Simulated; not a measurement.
# Be2Te2, a composed functional: a self-consistent calculation at fixed positions

Program: an electronic-structure code (development build), plane waves with its own PAW datasets. The cell is strained, with displaced atoms. It was generated, and needn't be a real material.

## Input

Lengths are in Å, energies in eV and positions fractional. Keys for the starting density, mixing and convergence are left out.

```yaml
crystal:
  lattice:
    - [-2.833604, 5.539403, 2.691455]
    - [2.793692, -0.04963, 2.750803]
    - [2.742702, 2.723571, 0.001359]
  atoms:
    - { symbol: Be, position: [0.013945, 0.043666, 0.025581] }
    - { symbol: Be, position: [0.513267, 0.478718, 0.960904] }
    - { symbol: Te, position: [0.147398, 0.357772, 0.33469] }
    - { symbol: Te, position: [0.592853, 0.889201, 0.243582] }
kpoints:
  mp_grid: { grid: [2, 3, 3], shift: [0, 0, 0] }
magnetization:
  spin_polarized: false
scf:
  occupations: { method: fermi_dirac }
hamiltonian:
  pseudopotentials: { kind: paw }
  xc:
    exchange: pbe
    correlation: pbe
    exx: { coeff: 0.264, omega: 0.234 }
basis:
  ecutwfc: 420
```

## Result

The hybrid ran on the mesh above. Its free energy and density were then corrected to a 3×5×6 mesh, by adding the change that a PBE run showed between the two meshes.

- Free energy: -14155.8074 eV per cell, -3538.9518 eV per atom (its zero depends on the PAW datasets)
- Valence electrons: 36
- k-points at the start of the run: 10
- Spin: not polarised

Electrons near each atom are the smooth valence density's integral over a sphere (radii in Å: Be 1.31, Te 1.40). The spheres may overlap, only waves up to 11 Å⁻¹ are summed, and the values aren't ionic charges.

| Atom | Electrons |
|---|---|
| Be 1 | 1.93 |
| Be 2 | 2.29 |
| Te 3 | 14.38 |
| Te 4 | 14.38 |

Long-wave Fourier components of the smooth valence density, as its integral over the cell times exp(-iG·r), in electrons:

| h k l | d, Å | Re | Im |
|---|---|---|---|
| 1 0 0 | 6.375 | -3.25 | -3.47 |
| 0 1 0 | 3.332 | 1.40 | -1.71 |
| 0 1 1 | 3.327 | 3.17 | 1.47 |
| 1 0 1 | 3.309 | -4.93 | 7.31 |
| 1 -1 0 | 3.234 | 0.92 | 19.3 |
| 2 0 0 | 3.188 | 2.42 | -18.9 |
| 1 1 1 | 3.158 | 4.93 | 17.9 |
| 0 0 1 | 3.156 | -3.33 | -18.3 |
| 1 -1 -1 | 2.777 | -16.1 | -4.71 |
| 2 0 1 | 2.758 | -13.1 | 2.50 |
| 1 1 0 | 2.735 | -16.4 | -0.84 |
| 2 -1 0 | 2.578 | 5.12 | -4.55 |
| 1 0 -1 | 2.510 | -1.65 | 0.93 |
| 2 1 1 | 2.504 | 4.43 | -6.86 |

This state isn't known to be the ground state.
